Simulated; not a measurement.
# P2Ba2Zn2, r2SCAN: a self-consistent calculation at fixed positions

Program: an electronic-structure code (development build), plane waves with its own PAW datasets. The cell is a known structure type with other elements put in, at an estimated volume. It was generated, and needn't be a real material.

## Input

Lengths are in Å, energies in eV and positions fractional. Keys for the starting density, mixing and convergence are left out.

```yaml
crystal:
  lattice:
    - [4.401682, 0.0, 0.0]
    - [-2.200841, 3.811973, 0.0]
    - [0.0, 0.0, 9.535167]
  atoms:
    - { symbol: P, position: [0.3333, 0.6667, 0.25] }
    - { symbol: P, position: [0.6666, 0.3333, 0.75] }
    - { symbol: Ba, position: [0.0, 0.0, 0.0] }
    - { symbol: Ba, position: [0.0, 0.0, 0.5] }
    - { symbol: Zn, position: [0.3333, 0.6667, 0.75] }
    - { symbol: Zn, position: [0.6666, 0.3333, 0.25] }
kpoints:
  mp_grid: { grid: [5, 5, 2], shift: [0.0, 0.0, 0.0] }
magnetization:
  spin_polarized: false
scf:
  occupations: { method: fermi_dirac }
  lower_state_search: "off"
hamiltonian:
  pseudopotentials: { kind: paw }
  xc: r2scan
basis:
  ecutwfc: 500
```

## Result

- Free energy: -20103.2713 eV per cell, -3350.5452 eV per atom (its zero depends on the PAW datasets)
- Energy extrapolated to zero smearing: -20103.2127 eV per cell
- Valence electrons: 54
- k-points at the start of the run: 18
- Spin: not polarised

Electrons near each atom are the smooth valence density's integral over a sphere (radii in Å: P 1.39, Ba 1.40, Zn 1.40). The spheres may overlap, only waves up to 11 Å⁻¹ are summed, and the values aren't ionic charges.

| Atom | Electrons |
|---|---|
| P 1 | 4.41 |
| P 2 | 4.41 |
| Ba 3 | 7.39 |
| Ba 4 | 7.39 |
| Zn 5 | 11.25 |
| Zn 6 | 11.25 |

Long-wave Fourier components of the smooth valence density, as its integral over the cell times exp(-iG·r), in electrons:

| h k l | d, Å | Re | Im |
|---|---|---|---|
| 0 0 2 | 4.768 | -14.9 | 0.00 |
| 0 1 0 | 3.812 | -2.45 | 0.00 |
| 1 0 0 | 3.812 | -2.46 | 0.00 |
| 1 -1 0 | 3.812 | -2.46 | 0.00 |
| 0 1 1 | 3.540 | -11.6 | 0.00 |
| 0 1 -1 | 3.540 | 11.6 | 0.00 |
| 1 0 1 | 3.540 | 11.6 | 0.00 |
| 1 0 -1 | 3.540 | -11.6 | 0.00 |
| 1 -1 1 | 3.540 | -11.6 | 0.00 |
| 1 -1 -1 | 3.540 | 11.6 | 0.00 |
| 0 1 2 | 2.977 | 16.9 | 0.00 |
| 0 1 -2 | 2.977 | 16.9 | 0.00 |
| 1 0 2 | 2.977 | 16.9 | 0.00 |
| 1 0 -2 | 2.977 | 16.9 | 0.00 |

This state isn't known to be the ground state.
